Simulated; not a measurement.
# OsBaF3, BLYP: a self-consistent calculation at fixed positions

Program: an electronic-structure code (development build), plane waves with its own PAW datasets. The cell is a known structure type with other elements put in, then strained and with its atoms displaced. It was generated, and needn't be a real material.

## Input

Lengths are in Å, energies in eV and positions fractional. Keys for the starting density, mixing and convergence are left out.

```yaml
crystal:
  lattice:
    - [4.364914, -0.013569, 0.021189]
    - [-0.013569, 4.292008, 0.011403]
    - [0.021189, 0.011403, 4.350874]
  atoms:
    - { symbol: Os, position: [0.050305, 0.03518, 0.011584] }
    - { symbol: Ba, position: [0.522251, 0.462397, 0.522856] }
    - { symbol: F, position: [0.568872, 0.995346, 0.971516] }
    - { symbol: F, position: [0.003479, 0.507377, 0.995024] }
    - { symbol: F, position: [0.022804, 0.003813, 0.535029] }
kpoints:
  mp_grid: { grid: [4, 4, 4], shift: [0.5, 0.0, 0.0] }
magnetization:
  spin_polarized: false
scf:
  occupations: { method: fermi_dirac }
  lower_state_search: "off"
hamiltonian:
  pseudopotentials: { kind: paw }
  xc: blyp
basis:
  ecutwfc: 420
```

## Result

- Free energy: -19809.4133 eV per cell, -3961.8827 eV per atom (its zero depends on the PAW datasets)
- Energy extrapolated to zero smearing: -19809.3599 eV per cell
- Valence electrons: 47
- k-points at the start of the run: 32
- Spin: not polarised

Electrons near each atom are the smooth valence density's integral over a sphere (radii in Å: Os 1.40, Ba 1.40, F 0.96). The spheres may overlap, only waves up to 11 Å⁻¹ are summed, and the values aren't ionic charges.

| Atom | Electrons |
|---|---|
| Os 1 | 14.84 |
| Ba 2 | 7.32 |
| F 3 | 6.72 |
| F 4 | 6.74 |
| F 5 | 6.72 |

Long-wave Fourier components of the smooth valence density, as its integral over the cell times exp(-iG·r), in electrons:

| h k l | d, Å | Re | Im |
|---|---|---|---|
| 1 0 0 | 4.365 | 12.6 | -1.44 |
| 0 0 1 | 4.351 | 12.7 | 2.56 |
| 0 1 0 | 4.292 | 12.5 | -3.65 |
| 1 0 1 | 3.096 | 7.16 | -1.24 |
| 1 -1 0 | 3.070 | 7.70 | -0.56 |
| 1 0 -1 | 3.066 | 8.09 | 0.22 |
| 0 1 1 | 3.064 | 6.99 | 0.14 |
| 1 1 0 | 3.051 | 6.33 | -2.83 |
| 0 1 -1 | 3.047 | 7.00 | -1.52 |
| 1 -1 1 | 2.512 | -8.82 | 2.61 |
| 1 1 1 | 2.510 | -10.4 | -1.11 |
| 1 -1 -1 | 2.505 | -8.43 | 2.84 |
| 1 1 -1 | 2.485 | -9.37 | -0.95 |
| 2 0 0 | 2.182 | 17.4 | -8.67 |

This state isn't known to be the ground state.
